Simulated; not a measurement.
# Ba2YbReO6, PBE: a self-consistent calculation at fixed positions

Program: an electronic-structure code (development build), plane waves with its own PAW datasets. The cell is strained, with displaced atoms. It was generated, and needn't be a real material.

## Input

Lengths are in Å, energies in eV and positions fractional. Keys for the starting density, mixing and convergence are left out.

```yaml
crystal:
  lattice:
    - [0.03309, 4.034435, 4.101357]
    - [4.16059, -0.036143, 4.170589]
    - [4.08478, 4.027857, 0.039667]
  atoms:
    - { symbol: Ba, position: [0.258315, 0.260118, 0.261777] }
    - { symbol: Ba, position: [0.735315, 0.775621, 0.750507] }
    - { symbol: Yb, position: [0.484003, 0.489516, 0.522707] }
    - { symbol: Re, position: [0.982014, 0.999966, 0.016668] }
    - { symbol: O, position: [0.723723, 0.256839, 0.24509] }
    - { symbol: O, position: [0.240848, 0.761089, 0.25784] }
    - { symbol: O, position: [0.249138, 0.744089, 0.748487] }
    - { symbol: O, position: [0.786859, 0.236528, 0.741955] }
    - { symbol: O, position: [0.26697, 0.245322, 0.738589] }
    - { symbol: O, position: [0.748776, 0.750673, 0.261857] }
kpoints:
  mp_grid: { grid: [4, 4, 4], shift: [0.0, 0.0, 0.0] }
magnetization:
  spin_polarized: false
scf:
  occupations: { method: fermi_dirac }
  lower_state_search: "off"
hamiltonian:
  pseudopotentials: { kind: paw }
  xc: pbe
basis:
  ecutwfc: 420
```

## Result

- Free energy: -39975.1755 eV per cell, -3997.5175 eV per atom (its zero depends on the PAW datasets)
- Energy extrapolated to zero smearing: -39975.0694 eV per cell
- Valence electrons: 95
- k-points at the start of the run: 36
- Spin: not polarised

Electrons near each atom are the smooth valence density's integral over a sphere (radii in Å: Ba 1.40, Yb 1.40, Re 1.40, O 0.95). The spheres may overlap, only waves up to 11 Å⁻¹ are summed, and the values aren't ionic charges.

| Atom | Electrons |
|---|---|
| Ba 1 | 7.44 |
| Ba 2 | 7.43 |
| Yb 3 | 23.14 |
| Re 4 | 13.99 |
| O 5 | 5.73 |
| O 6 | 5.72 |
| O 7 | 5.72 |
| O 8 | 5.76 |
| O 9 | 5.76 |
| O 10 | 5.70 |

Long-wave Fourier components of the smooth valence density, as the integral over the cell of the density times exp(-iG·r), in electrons:

| h k l | d, Å | Re | Im |
|---|---|---|---|
| 0 1 0 | 4.792 | -7.57 | -1.36 |
| 1 1 1 | 4.736 | -6.99 | -0.46 |
| 1 0 0 | 4.686 | -9.61 | -1.03 |
| 0 0 1 | 4.676 | -10.3 | 1.72 |
| 1 1 0 | 4.115 | 28.8 | 5.77 |
| 0 1 1 | 4.105 | 29.0 | -0.90 |
| 1 0 1 | 4.049 | 29.2 | 0.93 |
| 1 2 1 | 2.945 | 21.6 | -1.37 |
| 1 -1 0 | 2.898 | 21.6 | 1.76 |
| 0 1 -1 | 2.896 | 21.0 | 3.30 |
| 2 1 1 | 2.876 | 21.0 | 6.06 |
| 1 0 -1 | 2.869 | 20.4 | 4.98 |
| 1 1 2 | 2.868 | 21.0 | -4.43 |
| 1 2 0 | 2.503 | -7.49 | -2.55 |

This state isn't known to be the ground state.
